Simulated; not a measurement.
# ReScSr2O6, PBE +U with spin-orbit coupling: a self-consistent calculation at fixed positions

Program: an electronic-structure code (development build), plane waves with its own PAW datasets. The cell is a known structure type with other elements put in, at an estimated volume. It was generated, and needn't be a real material.

## Input

Lengths are in Å, energies in eV and positions fractional. Keys for the starting density, mixing and convergence are left out.

```yaml
crystal:
  lattice:
    - [0.0, 4.06452115, 4.06452115]
    - [4.06452115, 0.0, 4.06452115]
    - [4.06452115, 4.06452115, 0.0]
  atoms:
    - { symbol: Re, position: [0.0, 0.0, 0.0] }
    - { symbol: Sc, position: [0.5, 0.5, 0.5] }
    - { symbol: Sr, position: [0.25, 0.25, 0.25] }
    - { symbol: Sr, position: [0.75, 0.75, 0.75] }
    - { symbol: O, position: [0.760793329, 0.239206671, 0.239206671] }
    - { symbol: O, position: [0.239206671, 0.760793329, 0.760793329] }
    - { symbol: O, position: [0.239206671, 0.760793329, 0.239206671] }
    - { symbol: O, position: [0.760793329, 0.239206671, 0.760793329] }
    - { symbol: O, position: [0.239206671, 0.239206671, 0.760793329] }
    - { symbol: O, position: [0.760793329, 0.760793329, 0.239206671] }
kpoints:
  mp_grid: { grid: [4, 4, 4], shift: [0.0, 0.0, 0.0] }
magnetization:
  noncollinear: true
  spin_orbit: true
scf:
  occupations: { method: fermi_dirac, width: 0.0708 }
hamiltonian:
  pseudopotentials: { kind: paw_fr }
  xc: pbe
  hubbard:
    projectors: all-electron-ortho-atomic
    sites: [{ species: Re, l: d, u_eff: 1.28 }]
basis:
  ecutwfc: 420
```

## Result

- Free energy: -23535.3911 eV per cell, -2353.5391 eV per atom (its zero depends on the PAW datasets)
- Energy extrapolated to zero smearing: -23535.3567 eV per cell
- Valence electrons: 82
- k-points at the start of the run: 8
- Spin: spinor wavefunctions, with every site's spin moment under 0.01 μB

Electrons near each atom are the smooth valence density's integral over a sphere (radii in Å: Re 1.40, Sc 1.40, Sr 1.40, O 0.95). The spheres may overlap, only waves up to 11 Å⁻¹ are summed, and the values aren't ionic charges.

| Atom | Electrons |
|---|---|
| Re 1 | 14.56 |
| Sc 2 | 10.03 |
| Sr 3 | 7.99 |
| Sr 4 | 7.99 |
| O 5 | 5.73 |
| O 6 | 5.73 |
| O 7 | 5.73 |
| O 8 | 5.73 |
| O 9 | 5.73 |
| O 10 | 5.73 |

Eigenvalues of the Hubbard occupation matrices (spin and orbital together):

- Re 1 5d: 0.38 0.38 0.40 0.40 0.40 0.40 0.65 0.65 0.65 0.65

Long-wave Fourier components of the smooth valence density, as the integral over the cell of the density times exp(-iG·r), in electrons:

| h k l | d, Å | Re | Im |
|---|---|---|---|
| 0 0 1 | 4.693 | 5.04 | 0.00 |
| 0 1 0 | 4.693 | 5.04 | 0.00 |
| 1 0 0 | 4.693 | 5.04 | 0.00 |
| 1 1 1 | 4.693 | 5.04 | 0.00 |
| 0 1 1 | 4.064 | 16.2 | 0.00 |
| 1 0 1 | 4.064 | 16.2 | 0.00 |
| 1 1 0 | 4.064 | 16.2 | 0.00 |
| 0 1 -1 | 2.874 | 13.9 | 0.00 |
| 1 0 -1 | 2.874 | 13.9 | 0.00 |
| 1 1 2 | 2.874 | 13.9 | 0.00 |
| 1 2 1 | 2.874 | 13.9 | 0.00 |
| 1 -1 0 | 2.874 | 13.9 | 0.00 |
| 2 1 1 | 2.874 | 13.9 | 0.00 |
| 0 1 2 | 2.451 | 0.60 | 0.00 |

A later search on this cell and these settings reached a state 11 meV per atom lower, so the state above isn't the ground state.
